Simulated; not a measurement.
# Sn2Bi, r2SCAN: a self-consistent calculation at fixed positions

Program: an electronic-structure code (development build), plane waves with its own PAW datasets. The cell is a known structure type with other elements put in, at an estimated volume. It was generated, and needn't be a real material.

## Input

Lengths are in Å, energies in eV and positions fractional. Keys for the starting density, mixing and convergence are left out.

```yaml
crystal:
  lattice:
    - [3.423331, 0.0, 0.0]
    - [0.0, 3.423331, 0.0]
    - [0.0, 0.0, 7.063191]
  atoms:
    - { symbol: Sn, position: [0.5, 0.5, 0.295] }
    - { symbol: Sn, position: [0.5, 0.5, 0.705] }
    - { symbol: Bi, position: [0.0, 0.0, 0.0] }
kpoints:
  mp_grid: { grid: [5, 5, 3], shift: [0.5, 0.5, 0.5] }
magnetization:
  spin_polarized: false
scf:
  occupations: { method: gaussian, width: 0.2743 }
  lower_state_search: "off"
hamiltonian:
  pseudopotentials: { kind: paw }
  xc: r2scan
basis:
  ecutwfc: 500
```

## Result

- Free energy: -24486.9707 eV per cell, -8162.3236 eV per atom (its zero depends on the PAW datasets)
- Energy extrapolated to zero smearing: -24486.9293 eV per cell
- Valence electrons: 43
- k-points at the start of the run: 12
- Spin: not polarised

Electrons near each atom are the smooth valence density's integral over a sphere (radii in Å: Sn 1.40, Bi 1.40). The spheres may overlap, only waves up to 11 Å⁻¹ are summed, and the values aren't ionic charges.

| Atom | Electrons |
|---|---|
| Sn 1 | 12.20 |
| Sn 2 | 12.20 |
| Bi 3 | 12.86 |

Long-wave Fourier components of the smooth valence density, as its integral over the cell times exp(-iG·r), in electrons:

| h k l | d, Å | Re | Im |
|---|---|---|---|
| 0 0 1 | 7.063 | 6.15 | 0.00 |
| 0 0 2 | 3.532 | -6.41 | 0.00 |
| 0 1 0 | 3.423 | -9.11 | 0.00 |
| 1 0 0 | 3.423 | -9.11 | 0.00 |
| 0 1 1 | 3.081 | 12.7 | 0.00 |
| 0 1 -1 | 3.081 | 12.7 | 0.00 |
| 1 0 1 | 3.081 | 12.7 | 0.00 |
| 1 0 -1 | 3.081 | 12.7 | 0.00 |
| 0 1 2 | 2.458 | 17.4 | 0.00 |
| 0 1 -2 | 2.458 | 17.4 | 0.00 |
| 1 0 2 | 2.458 | 17.4 | 0.00 |
| 1 0 -2 | 2.458 | 17.4 | 0.00 |
| 1 1 0 | 2.421 | 19.2 | 0.00 |
| 1 -1 0 | 2.421 | 19.2 | 0.00 |

This state isn't known to be the ground state.
